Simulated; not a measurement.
# CuO6TeBa2, PBE: a self-consistent calculation at fixed positions

Program: an electronic-structure code (development build), plane waves with its own PAW datasets. The cell is strained, with displaced atoms. It was generated, and needn't be a real material.

## Input

Lengths are in Å, energies in eV and positions fractional. Keys for the starting density, mixing and convergence are left out.

```yaml
crystal:
  lattice:
    - [0.008813, 5.486995, 0.012218]
    - [5.578049, 0.008813, -0.009964]
    - [2.801133, 2.738459, -4.320264]
  atoms:
    - { symbol: Cu, position: [0.982825, 0.968377, 0.013071] }
    - { symbol: O, position: [0.267145, 0.257332, 0.993377] }
    - { symbol: O, position: [0.269452, 0.742244, 0.998167] }
    - { symbol: O, position: [0.718106, 0.707719, 0.042034] }
    - { symbol: O, position: [0.744319, 0.241945, 0.994966] }
    - { symbol: Te, position: [0.500785, 0.520969, 0.000401] }
    - { symbol: O, position: [0.260635, 0.294894, 0.436467] }
    - { symbol: O, position: [0.721928, 0.77249, 0.543768] }
    - { symbol: Ba, position: [0.705235, 0.245225, 0.527714] }
    - { symbol: Ba, position: [0.243381, 0.728084, 0.539729] }
kpoints:
  mp_grid: { grid: [4, 4, 4], shift: [0.5, 0.5, 0.5] }
magnetization:
  spin_polarized: false
scf:
  occupations: { method: fermi_dirac }
  lower_state_search: "off"
hamiltonian:
  pseudopotentials: { kind: paw }
  xc: pbe
basis:
  ecutwfc: 420
```

## Result

- Free energy: -28909.5431 eV per cell, -2890.9543 eV per atom (its zero depends on the PAW datasets)
- Energy extrapolated to zero smearing: -28909.4864 eV per cell
- Valence electrons: 91
- k-points at the start of the run: 32
- Spin: not polarised

Electrons near each atom are the smooth valence density's integral over a sphere (radii in Å: Cu 1.40, O 0.95, Te 1.40, Ba 1.40). The spheres may overlap, only waves up to 11 Å⁻¹ are summed, and the values aren't ionic charges.

| Atom | Electrons |
|---|---|
| Cu 1 | 18.65 |
| O 2 | 5.69 |
| O 3 | 5.89 |
| O 4 | 5.91 |
| O 5 | 5.66 |
| Te 6 | 15.90 |
| O 7 | 5.76 |
| O 8 | 5.71 |
| Ba 9 | 7.45 |
| Ba 10 | 7.43 |

Long-wave Fourier components of the smooth valence density, as its integral over the cell times exp(-iG·r), in electrons:

| h k l | d, Å | Re | Im |
|---|---|---|---|
| 0 1 1 | 4.694 | 1.97 | 3.93 |
| 0 1 0 | 4.679 | 1.25 | 4.70 |
| 1 0 0 | 4.642 | -0.82 | 1.47 |
| 1 0 1 | 4.623 | 3.17 | 0.15 |
| 0 0 1 | 4.321 | 27.8 | -0.52 |
| 1 1 1 | 3.918 | 26.4 | 0.54 |
| 1 -1 0 | 3.905 | 26.6 | 2.18 |
| 1 -1 -1 | 2.906 | 21.1 | 2.63 |
| 1 1 0 | 2.904 | 20.5 | 4.75 |
| 1 1 2 | 2.902 | 21.2 | 0.93 |
| 1 -1 1 | 2.889 | 20.7 | -5.81 |
| 0 2 1 | 2.789 | 18.4 | -3.14 |
| 2 0 1 | 2.744 | 19.3 | 4.53 |
| 0 1 2 | 2.563 | 11.5 | 1.05 |

This state isn't known to be the ground state.
